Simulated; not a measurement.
# LaBr6LiCs2, r2SCAN with spin-orbit coupling: a self-consistent calculation at fixed positions

Program: an electronic-structure code (development build), plane waves with its own PAW datasets. The cell is a known structure type with other elements put in, then strained and with its atoms displaced. It was generated, and needn't be a real material.

## Input

Lengths are in Å, energies in eV and positions fractional. Keys for the starting density, mixing and convergence are left out.

```yaml
crystal:
  lattice:
    - [-0.002909, 7.548774, -0.091692]
    - [7.48252, -0.002909, -0.04418]
    - [3.771459, 3.838626, -5.651063]
  atoms:
    - { symbol: La, position: [0.97459, 0.990719, 0.048155] }
    - { symbol: Br, position: [0.235638, 0.259953, 0.490348] }
    - { symbol: Br, position: [0.756543, 0.75944, 0.495667] }
    - { symbol: Li, position: [0.489067, 0.500678, 0.002852] }
    - { symbol: Br, position: [0.261614, 0.255331, 0.985733] }
    - { symbol: Br, position: [0.253418, 0.74675, 0.99308] }
    - { symbol: Br, position: [0.745392, 0.755299, 0.98289] }
    - { symbol: Br, position: [0.764254, 0.23848, 0.982932] }
    - { symbol: Cs, position: [0.76279, 0.269198, 0.483306] }
    - { symbol: Cs, position: [0.230565, 0.748307, 0.516087] }
kpoints:
  mp_grid: { grid: [3, 3, 3], shift: [0.0, 0.0, 0.5] }
magnetization:
  noncollinear: true
  spin_orbit: true
scf:
  occupations: { method: fermi_dirac }
hamiltonian:
  pseudopotentials: { kind: paw_fr }
  xc: r2scan
basis:
  ecutwfc: 500
```

## Result

- Free energy: -34557.2762 eV per cell, -3455.7276 eV per atom (its zero depends on the PAW datasets)
- Energy extrapolated to zero smearing: -34557.2762 eV per cell
- Valence electrons: 74
- k-points at the start of the run: 14
- Spin: spinor wavefunctions, with every site's spin moment under 0.01 μB

Electrons near each atom are the smooth valence density's integral over a sphere (radii in Å: La 1.40, Br 1.40, Li 1.40, Cs 1.40). The spheres may overlap, only waves up to 11 Å⁻¹ are summed, and the values aren't ionic charges.

| Atom | Electrons |
|---|---|
| La 1 | 8.53 |
| Br 2 | 6.14 |
| Br 3 | 6.29 |
| Li 4 | 2.61 |
| Br 5 | 6.24 |
| Br 6 | 6.20 |
| Br 7 | 6.18 |
| Br 8 | 6.30 |
| Cs 9 | 6.68 |
| Cs 10 | 6.68 |

Long-wave Fourier components of the smooth valence density, as its integral over the cell times exp(-iG·r), in electrons:

| h k l | d, Å | Re | Im |
|---|---|---|---|
| 1 0 1 | 6.323 | 4.18 | -1.32 |
| 0 1 1 | 6.249 | 5.47 | -1.62 |
| 1 0 0 | 6.184 | 7.62 | 1.04 |
| 0 1 0 | 6.182 | 5.20 | 0.54 |
| 0 0 1 | 5.582 | 8.36 | -0.98 |
| 1 -1 0 | 5.316 | 8.59 | 2.18 |
| 1 1 1 | 5.311 | 8.52 | 0.17 |
| 1 1 2 | 3.897 | 7.93 | -2.92 |
| 1 -1 1 | 3.866 | 8.14 | -0.29 |
| 1 -1 -1 | 3.833 | 7.77 | 3.53 |
| 1 1 0 | 3.800 | 7.89 | 1.76 |
| 2 0 1 | 3.774 | 7.93 | 1.33 |
| 0 2 1 | 3.741 | 7.96 | -4.29 |
| 1 0 2 | 3.370 | 1.69 | -2.24 |

This state isn't known to be the ground state.
